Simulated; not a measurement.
# CuO2Cr, LDA with spin-orbit coupling: a self-consistent calculation at fixed positions

Program: an electronic-structure code (development build), plane waves with its own PAW datasets. The cell matches entry 8104066 of the Crystallography Open Database, at 1.049 times its volume per atom.

## Input

Lengths are in Å, energies in eV and positions fractional. Keys for the starting density, mixing and convergence are left out.

```yaml
crystal:
  lattice:
    - [1.51065018, 0.8721777, 5.79182488]
    - [-1.51065018, 0.8721777, 5.79182488]
    - [0.0, -1.74434524, 5.79182488]
  atoms:
    - { symbol: Cu, position: [0.0, 0.0, 0.0], spin: 1, spin_axis: [0.0, -0.28838, 0.95752] }
    - { symbol: O, position: [0.10792, 0.10792, 0.10792] }
    - { symbol: O, position: [0.89208, 0.89208, 0.89208] }
    - { symbol: Cr, position: [0.5, 0.5, 0.5], spin: 3, spin_axis: [0.0, -0.28838, 0.95752] }
kpoints:
  mp_grid: { grid: [7, 7, 7], shift: [0.0, 0.0, 0.0] }
magnetization:
  noncollinear: true
  spin_orbit: true
scf:
  occupations: { method: fermi_dirac }
hamiltonian:
  pseudopotentials: { kind: paw_fr }
  xc: lda
basis:
  ecutwfc: 420
```

## Result

- Free energy: -10989.9354 eV per cell, -2747.4838 eV per atom (its zero depends on the PAW datasets)
- Energy extrapolated to zero smearing: -10989.9342 eV per cell
- Valence electrons: 45
- k-points at the start of the run: 100
- Spin: spinor wavefunctions
- Total spin moment of the cell: about (0.0, -0.9, 2.9) μB

Electrons near each atom are the smooth valence density's integral over a sphere (radii in Å: Cu 1.40, O 0.95, Cr 1.40). The spheres may overlap, only waves up to 11 Å⁻¹ are summed, and the values aren't ionic charges. The spin moments are the program's own, under a smooth weight round each atom that overlaps its neighbours', so an atom can show some of a neighbour's spin and they needn't add up to the total.

| Atom | Electrons | Spin moment (x, y, z), μB |
|---|---|---|
| Cu 1 | 18.76 | 0.00, -0.01, 0.03 |
| O 2 | 5.69 | 0.00, -0.10, 0.32 |
| O 3 | 5.69 | 0.00, -0.10, 0.32 |
| Cr 4 | 13.92 | 0.00, -0.75, 2.50 |

Long-wave Fourier components of the smooth valence density, as its integral over the cell times exp(-iG·r), in electrons:

| h k l | d, Å | Re | Im |
|---|---|---|---|
| 1 1 1 | 5.792 | 0.26 | 0.00 |
| 2 2 2 | 2.896 | 18.2 | 0.00 |
| 0 1 0 | 2.587 | 11.3 | 0.00 |
| 1 0 0 | 2.587 | 11.3 | 0.00 |
| 0 0 1 | 2.587 | 11.3 | 0.00 |
| 1 1 0 | 2.505 | 23.0 | 0.00 |
| 0 1 1 | 2.505 | 23.0 | 0.00 |
| 1 0 1 | 2.505 | 23.0 | 0.00 |
| 1 2 1 | 2.241 | 13.5 | 0.00 |
| 2 1 1 | 2.241 | 13.5 | 0.00 |
| 1 1 2 | 2.241 | 13.5 | 0.00 |
| 2 2 1 | 2.090 | -1.29 | 0.00 |
| 1 2 2 | 2.090 | -1.29 | 0.00 |
| 2 1 2 | 2.090 | -1.29 | 0.00 |

This state isn't known to be the ground state.
